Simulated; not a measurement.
# H4Os4O16, PBE: a self-consistent calculation at fixed positions

Program: an electronic-structure code (development build), plane waves with its own PAW datasets. The cell is a slab in vacuum. It was generated, and needn't be a real material.

## Input

Lengths are in Å, energies in eV and positions fractional. Keys for the starting density, mixing and convergence are left out.

```yaml
crystal:
  lattice:
    - [4.395879, 0.0, 0.0]
    - [-0.055133, -5.265003, 0.0]
    - [0.0, 0.0, 16.127585]
  atoms:
    - { symbol: H, position: [0.47525, 0.309669, 0.20809], spin: 0.0 }
    - { symbol: H, position: [0.49409, 0.332411, 0.484377], spin: 0.0 }
    - { symbol: H, position: [0.490373, 0.673216, 0.069912], spin: 0.0 }
    - { symbol: H, position: [0.472045, 0.673372, 0.354471], spin: 0.0 }
    - { symbol: Os, position: [0.006888, 0.810165, 0.209581], spin: 2.0 }
    - { symbol: Os, position: [0.977549, 0.817767, 0.491281], spin: 2.0 }
    - { symbol: Os, position: [0.009607, 0.16499, 0.074898], spin: 2.0 }
    - { symbol: Os, position: [0.965254, 0.177537, 0.354522], spin: 2.0 }
    - { symbol: O, position: [0.220222, 0.92374, 0.126138], spin: 0.0 }
    - { symbol: O, position: [0.201213, 0.88502, 0.405863], spin: 0.0 }
    - { symbol: O, position: [0.764265, 0.885233, 0.011387], spin: 0.0 }
    - { symbol: O, position: [0.74744, 0.880305, 0.303219], spin: 0.0 }
    - { symbol: O, position: [0.808905, 0.100605, 0.160046], spin: 0.0 }
    - { symbol: O, position: [0.745117, 0.136547, 0.438176], spin: 0.0 }
    - { symbol: O, position: [0.224221, 0.083135, 0.271045], spin: 0.0 }
    - { symbol: O, position: [0.206756, 0.125688, 0.550909], spin: 0.0 }
    - { symbol: O, position: [0.25216, 0.651787, 0.254521], spin: 0.0 }
    - { symbol: O, position: [0.247163, 0.590627, 0.532567], spin: 0.0 }
    - { symbol: O, position: [0.718272, 0.62903, 0.17313], spin: 0.0 }
    - { symbol: O, position: [0.741863, 0.621292, 0.453869], spin: 0.0 }
    - { symbol: O, position: [0.735321, 0.372766, 0.026579], spin: 0.0 }
    - { symbol: O, position: [0.733265, 0.413234, 0.309604], spin: 0.0 }
    - { symbol: O, position: [0.233336, 0.379464, 0.109551], spin: 0.0 }
    - { symbol: O, position: [0.247474, 0.3917, 0.3882], spin: 0.0 }
kpoints:
  mp_grid: { grid: [4, 4, 1], shift: [0.5, 0.0, 0.0] }
magnetization:
  spin_polarized: true
scf:
  occupations: { method: fermi_dirac, width: 0.0153 }
hamiltonian:
  pseudopotentials: { kind: paw }
  xc: pbe
basis:
  ecutwfc: 420
```

## Result

- Free energy: -54637.7264 eV per cell, -2276.5719 eV per atom (its zero depends on the PAW datasets)
- Energy extrapolated to zero smearing: -54637.7241 eV per cell
- Valence electrons: 164
- k-points at the start of the run: 8
- Spin: collinear
- Total spin moment of the cell: about 0.0 μB

Electrons near each atom are the smooth valence density's integral over a sphere (radii in Å: H 0.66, Os 1.40, O 0.95). The spheres may overlap, only waves up to 11 Å⁻¹ are summed, and the values aren't ionic charges. The spin moments are the program's own, from other spheres that don't overlap.

| Atom | Electrons | Spin moment, μB |
|---|---|---|
| H 1 | 0.36 | 0.04 |
| H 2 | 0.35 | 0.02 |
| H 3 | 0.34 | -0.03 |
| H 4 | 0.34 | 0.00 |
| Os 5 | 17.83 | 0.01 |
| Os 6 | 16.69 | -0.11 |
| Os 7 | 17.40 | 0.01 |
| Os 8 | 17.03 | 0.05 |
| O 9 | 6.03 | 0.00 |
| O 10 | 5.86 | -0.02 |
| O 11 | 5.39 | 0.35 |
| O 12 | 5.72 | 0.01 |
| O 13 | 6.01 | 0.00 |
| O 14 | 5.89 | 0.00 |
| O 15 | 5.81 | 0.00 |
| O 16 | 5.37 | -0.21 |
| O 17 | 6.04 | 0.00 |
| O 18 | 5.55 | -0.22 |
| O 19 | 5.77 | 0.02 |
| O 20 | 5.98 | 0.02 |
| O 21 | 5.57 | 0.11 |
| O 22 | 5.66 | 0.02 |
| O 23 | 5.95 | -0.01 |
| O 24 | 5.68 | 0.01 |

Long-wave Fourier components of the smooth valence density, as the integral over the cell of the density times exp(-iG·r), in electrons:

| h k l | d, Å | Re | Im |
|---|---|---|---|
| 0 0 1 | 16.128 | -18.4 | -88.1 |
| 0 0 2 | 8.064 | 15.3 | -5.47 |
| 0 0 3 | 5.376 | -12.4 | -19.2 |
| 0 1 0 | 5.265 | 22.1 | 1.61 |
| 0 1 1 | 5.005 | 1.26 | -23.5 |
| 0 1 -1 | 5.005 | 0.26 | 1.84 |
| 0 1 2 | 4.409 | 4.70 | -8.21 |
| 0 1 -2 | 4.409 | -3.12 | -2.78 |
| 1 0 0 | 4.396 | 48.7 | 2.79 |
| 1 0 1 | 4.241 | -2.04 | -16.8 |
| 1 0 -1 | 4.241 | -9.00 | 35.9 |
| 0 0 4 | 4.032 | 7.43 | -8.77 |
| 1 0 2 | 3.860 | -3.48 | -0.68 |
| 1 0 -2 | 3.860 | 14.7 | 8.30 |

This state isn't known to be the ground state.
